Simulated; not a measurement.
# Be16C8, r2SCAN: a self-consistent calculation at fixed positions

Program: an electronic-structure code (development build), plane waves with its own PAW datasets. The cell is strained, with displaced atoms. It was generated, and needn't be a real material.

## Input

Lengths are in Å, energies in eV and positions fractional. Keys for the starting density, mixing and convergence are left out.

```yaml
crystal:
  lattice:
    - [-0.009556, 4.475564, 4.578875]
    - [4.038347, 0.04997, 4.519349]
    - [4.02914, -0.078288, -4.510143]
  atoms:
    - { symbol: Be, position: [0.250729, 0.126129, 0.119429] }
    - { symbol: Be, position: [0.256116, 0.612411, 0.123902] }
    - { symbol: Be, position: [0.760186, 0.127089, 0.125472] }
    - { symbol: Be, position: [0.257369, 0.136829, 0.628072] }
    - { symbol: Be, position: [0.710657, 0.626608, 0.101721] }
    - { symbol: Be, position: [0.244248, 0.611486, 0.612121] }
    - { symbol: Be, position: [0.726529, 0.146122, 0.609997] }
    - { symbol: Be, position: [0.735166, 0.640616, 0.61306] }
    - { symbol: Be, position: [0.743158, 0.379029, 0.366437] }
    - { symbol: Be, position: [0.757618, 0.871564, 0.389254] }
    - { symbol: Be, position: [0.254213, 0.376625, 0.372222] }
    - { symbol: Be, position: [0.748073, 0.374834, 0.869436] }
    - { symbol: Be, position: [0.237669, 0.886632, 0.356279] }
    - { symbol: Be, position: [0.722843, 0.903018, 0.877832] }
    - { symbol: Be, position: [0.201989, 0.397094, 0.844031] }
    - { symbol: Be, position: [0.258691, 0.869815, 0.875465] }
    - { symbol: C, position: [0.009846, 0.99217, 0.003287] }
    - { symbol: C, position: [0.017512, 0.513023, 0.011743] }
    - { symbol: C, position: [0.496312, 0.002875, 0.981442] }
    - { symbol: C, position: [0.012874, 0.98637, 0.503247] }
    - { symbol: C, position: [0.510739, 0.513179, 0.993228] }
    - { symbol: C, position: [0.002377, 0.501773, 0.504771] }
    - { symbol: C, position: [0.49802, 0.010695, 0.488909] }
    - { symbol: C, position: [0.5101, 0.510482, 0.512265] }
kpoints:
  mp_grid: { grid: [4, 4, 4], shift: [0.5, 0.0, 0.0] }
magnetization:
  spin_polarized: false
scf:
  occupations: { method: fermi_dirac }
  lower_state_search: "off"
hamiltonian:
  pseudopotentials: { kind: paw }
  xc: r2scan
basis:
  ecutwfc: 500
```

## Result

- Free energy: -3509.3731 eV per cell, -146.2239 eV per atom (its zero depends on the PAW datasets)
- Energy extrapolated to zero smearing: -3509.3724 eV per cell
- Valence electrons: 64
- k-points at the start of the run: 32
- Spin: not polarised

Electrons near each atom are the smooth valence density's integral over a sphere (radii in Å: Be 1.31, C 1.06). The spheres may overlap, only waves up to 11 Å⁻¹ are summed, and the values aren't ionic charges.

| Atom | Electrons |
|---|---|
| Be 1 | 3.12 |
| Be 2 | 3.25 |
| Be 3 | 3.09 |
| Be 4 | 3.31 |
| Be 5 | 3.43 |
| Be 6 | 3.30 |
| Be 7 | 3.16 |
| Be 8 | 3.20 |
| Be 9 | 3.06 |
| Be 10 | 3.14 |
| Be 11 | 3.27 |
| Be 12 | 3.24 |
| Be 13 | 3.26 |
| Be 14 | 3.29 |
| Be 15 | 3.35 |
| Be 16 | 3.32 |
| C 17 | 4.20 |
| C 18 | 4.19 |
| C 19 | 4.23 |
| C 20 | 4.14 |
| C 21 | 4.31 |
| C 22 | 4.28 |
| C 23 | 4.26 |
| C 24 | 4.24 |

Long-wave Fourier components of the smooth valence density, as the integral over the cell of the density times exp(-iG·r), in electrons:

| h k l | d, Å | Re | Im |
|---|---|---|---|
| 1 0 -1 | 5.022 | 0.04 | 0.46 |
| 1 1 0 | 5.006 | -0.03 | -0.13 |
| 0 1 0 | 4.941 | -0.21 | 0.74 |
| 0 0 1 | 4.911 | -0.12 | 0.49 |
| 1 1 -1 | 4.513 | 0.33 | -0.17 |
| 1 0 0 | 4.410 | -0.39 | -0.60 |
| 0 1 1 | 4.034 | 0.22 | 0.22 |
| 2 1 -1 | 3.201 | 0.12 | 1.50 |
| 0 1 -1 | 3.110 | 0.09 | 0.62 |
| 1 2 0 | 3.011 | 0.02 | 0.96 |
| 1 0 -2 | 3.004 | 0.05 | 1.49 |
| 1 -1 -1 | 2.986 | 0.02 | 0.67 |
| 1 1 1 | 2.966 | 0.27 | -0.52 |
| 2 1 -2 | 2.707 | -0.20 | 0.13 |

This state isn't known to be the ground state.
